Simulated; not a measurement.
# Pb2Bi2Cl2O4, PBE: a self-consistent calculation at fixed positions

Program: an electronic-structure code (development build), plane waves with its own PAW datasets. The cell is strained, with displaced atoms. It was generated, and needn't be a real material.

## Input

Lengths are in Å, energies in eV and positions fractional. Keys for the starting density, mixing and convergence are left out.

```yaml
crystal:
  lattice:
    - [-5.477983, 0.115767, -0.043999]
    - [0.114697, -5.52175, 0.03797]
    - [2.787569, -0.100195, 6.131357]
  atoms:
    - { symbol: Pb, position: [0.383859, 0.735743, 0.768811] }
    - { symbol: Pb, position: [0.597444, 0.258948, 0.236356] }
    - { symbol: Bi, position: [0.095623, 0.762954, 0.20038] }
    - { symbol: Bi, position: [0.906645, 0.266219, 0.823324] }
    - { symbol: Cl, position: [0.744594, 0.758399, 0.483002] }
    - { symbol: Cl, position: [0.243996, 0.252325, 0.500955] }
    - { symbol: O, position: [0.775951, 0.986213, 0.003508] }
    - { symbol: O, position: [0.249098, 0.495391, 0.996983] }
    - { symbol: O, position: [0.26399, 0.045689, 0.996236] }
    - { symbol: O, position: [0.733265, 0.526563, 0.001299] }
kpoints:
  mp_grid: { grid: [4, 3, 3], shift: [0.0, 0.5, 0.5] }
magnetization:
  spin_polarized: false
scf:
  occupations: { method: fermi_dirac }
  lower_state_search: "off"
hamiltonian:
  pseudopotentials: { kind: paw }
  xc: pbe
basis:
  ecutwfc: 420
```

## Result

- Free energy: -53036.1792 eV per cell, -5303.6179 eV per atom (its zero depends on the PAW datasets)
- Energy extrapolated to zero smearing: -53036.1792 eV per cell
- Valence electrons: 96
- k-points at the start of the run: 19
- Spin: not polarised

Electrons near each atom are the smooth valence density's integral over a sphere (radii in Å: Pb 1.40, Bi 1.40, Cl 1.28, O 0.95). The spheres may overlap, only waves up to 11 Å⁻¹ are summed, and the values aren't ionic charges.

| Atom | Electrons |
|---|---|
| Pb 1 | 11.93 |
| Pb 2 | 11.96 |
| Bi 3 | 12.69 |
| Bi 4 | 12.80 |
| Cl 5 | 6.21 |
| Cl 6 | 6.21 |
| O 7 | 5.67 |
| O 8 | 5.68 |
| O 9 | 5.65 |
| O 10 | 5.65 |

Long-wave Fourier components of the smooth valence density, as its integral over the cell times exp(-iG·r), in electrons:

| h k l | d, Å | Re | Im |
|---|---|---|---|
| 0 0 1 | 6.108 | 22.3 | -1.25 |
| 0 1 0 | 5.518 | -1.79 | -0.38 |
| 1 0 -1 | 5.025 | 2.70 | 0.07 |
| 1 0 0 | 4.967 | 1.92 | -1.15 |
| 0 1 1 | 4.122 | -0.47 | -3.42 |
| 0 1 -1 | 4.068 | -0.85 | 0.72 |
| 1 -1 -1 | 3.799 | 18.8 | 2.44 |
| 1 -1 0 | 3.752 | -8.33 | -0.61 |
| 1 1 -1 | 3.637 | -15.5 | -0.83 |
| 1 1 0 | 3.633 | 11.5 | 0.16 |
| 1 0 -2 | 3.292 | 7.08 | 0.34 |
| 1 0 1 | 3.243 | 5.86 | 0.62 |
| 0 0 2 | 3.054 | -0.80 | 3.04 |
| 1 -1 -2 | 2.873 | 34.1 | 4.05 |

This state isn't known to be the ground state.
